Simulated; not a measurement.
# Cs2Au2S2, PBE: a self-consistent calculation at fixed positions

Program: an electronic-structure code (development build), plane waves with its own PAW datasets. The cell is a known structure type with other elements put in, at an estimated volume. It was generated, and needn't be a real material.

## Input

Lengths are in Å, energies in eV and positions fractional. Keys for the starting density, mixing and convergence are left out.

```yaml
crystal:
  lattice:
    - [3.418249, 4.180263, 0.0]
    - [3.418249, -4.180263, 0.0]
    - [0.0, 0.0, -6.792219]
  atoms:
    - { symbol: Cs, position: [0.3753, 0.6247, 0.75] }
    - { symbol: Cs, position: [0.6247, 0.3753, 0.25] }
    - { symbol: Au, position: [0.0, 0.0, 0.0] }
    - { symbol: Au, position: [0.0, 0.0, 0.5] }
    - { symbol: S, position: [0.8, 0.2, 0.75] }
    - { symbol: S, position: [0.2, 0.8, 0.25] }
kpoints:
  mp_grid: { grid: [4, 4, 3], shift: [0.5, 0.5, 0.0] }
magnetization:
  spin_polarized: false
scf:
  occupations: { method: fermi_dirac }
  lower_state_search: "off"
hamiltonian:
  pseudopotentials: { kind: paw }
  xc: pbe
basis:
  ecutwfc: 420
```

## Result

- Free energy: -39448.9529 eV per cell, -6574.8255 eV per atom (its zero depends on the PAW datasets)
- Energy extrapolated to zero smearing: -39448.9529 eV per cell
- Valence electrons: 68
- k-points at the start of the run: 12
- Spin: not polarised

Electrons near each atom are the smooth valence density's integral over a sphere (radii in Å: Cs 1.40, Au 1.40, S 1.32). The spheres may overlap, only waves up to 11 Å⁻¹ are summed, and the values aren't ionic charges.

| Atom | Electrons |
|---|---|
| Cs 1 | 6.70 |
| Cs 2 | 6.70 |
| Au 3 | 17.87 |
| Au 4 | 17.87 |
| S 5 | 5.37 |
| S 6 | 5.37 |

Long-wave Fourier components of the smooth valence density, as its integral over the cell times exp(-iG·r), in electrons:

| h k l | d, Å | Re | Im |
|---|---|---|---|
| 0 1 0 | 5.292 | 26.6 | 0.00 |
| 1 0 0 | 5.292 | 26.6 | 0.00 |
| 1 -1 0 | 4.180 | 22.7 | 0.00 |
| 0 1 1 | 4.175 | 0.68 | 0.00 |
| 0 1 -1 | 4.175 | -0.68 | 0.00 |
| 1 0 1 | 4.175 | -0.68 | 0.00 |
| 1 0 -1 | 4.175 | 0.68 | 0.00 |
| 1 -1 1 | 3.560 | -11.9 | 0.00 |
| 1 -1 -1 | 3.560 | 11.9 | 0.00 |
| 1 1 0 | 3.418 | 39.6 | 0.00 |
| 0 0 2 | 3.396 | 11.8 | 0.00 |
| 0 1 2 | 2.858 | 24.8 | 0.00 |
| 0 1 -2 | 2.858 | 24.8 | 0.00 |
| 1 0 2 | 2.858 | 24.8 | 0.00 |

This state isn't known to be the ground state.
